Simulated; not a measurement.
# CaF6Pd, r2SCAN: a self-consistent calculation at fixed positions

Program: an electronic-structure code (development build), plane waves with its own PAW datasets. The cell matches entry 1537399 of the Crystallography Open Database, at 1.009 times its volume per atom.

## Input

Lengths are in Å, energies in eV and positions fractional. Keys for the starting density, mixing and convergence are left out.

```yaml
crystal:
  lattice:
    - [2.60287206, 1.50276492, 4.87808315]
    - [-2.60287206, 1.50276492, 4.87808315]
    - [0.0, -3.00553988, 4.87808315]
  atoms:
    - { symbol: Ca, position: [0.5, 0.5, 0.5] }
    - { symbol: F, position: [0.249, 0.636, 0.905] }
    - { symbol: F, position: [0.905, 0.249, 0.636] }
    - { symbol: F, position: [0.636, 0.905, 0.249] }
    - { symbol: F, position: [0.751, 0.364, 0.095] }
    - { symbol: F, position: [0.095, 0.751, 0.364] }
    - { symbol: F, position: [0.364, 0.095, 0.751] }
    - { symbol: Pd, position: [0.0, 0.0, 0.0] }
kpoints:
  mp_grid: { grid: [4, 4, 4], shift: [0.5, 0.5, 0.5] }
magnetization:
  spin_polarized: false
scf:
  occupations: { method: fermi_dirac, width: 0.0121 }
  lower_state_search: "off"
hamiltonian:
  pseudopotentials: { kind: paw }
  xc: r2scan
basis:
  ecutwfc: 500
```

## Result

- Free energy: -13668.5768 eV per cell, -1708.5721 eV per atom (its zero depends on the PAW datasets)
- Energy extrapolated to zero smearing: -13668.5768 eV per cell
- Valence electrons: 70
- k-points at the start of the run: 12
- Spin: not polarised

Electrons near each atom are the smooth valence density's integral over a sphere (radii in Å: Ca 1.40, F 0.96, Pd 1.40). The spheres may overlap, only waves up to 11 Å⁻¹ are summed, and the values aren't ionic charges.

| Atom | Electrons |
|---|---|
| Ca 1 | 8.59 |
| F 2 | 6.74 |
| F 3 | 6.74 |
| F 4 | 6.74 |
| F 5 | 6.74 |
| F 6 | 6.74 |
| F 7 | 6.74 |
| Pd 8 | 18.21 |

Long-wave Fourier components of the smooth valence density, as its integral over the cell times exp(-iG·r), in electrons:

| h k l | d, Å | Re | Im |
|---|---|---|---|
| 1 1 1 | 4.878 | 16.8 | 0.00 |
| 0 1 0 | 4.309 | 9.01 | 0.00 |
| 0 0 1 | 4.309 | 9.01 | 0.00 |
| 1 0 0 | 4.309 | 9.01 | 0.00 |
| 0 1 1 | 3.838 | 24.0 | 0.00 |
| 1 1 0 | 3.838 | 24.0 | 0.00 |
| 1 0 1 | 3.838 | 24.0 | 0.00 |
| 1 2 1 | 2.841 | 13.3 | 0.00 |
| 1 1 2 | 2.841 | 13.3 | 0.00 |
| 2 1 1 | 2.841 | 13.3 | 0.00 |
| 0 1 -1 | 2.603 | 0.64 | 0.00 |
| 1 0 -1 | 2.603 | 0.64 | 0.00 |
| 1 -1 0 | 2.603 | 0.64 | 0.00 |
| 1 2 2 | 2.455 | 4.70 | 0.00 |

This state isn't known to be the ground state.
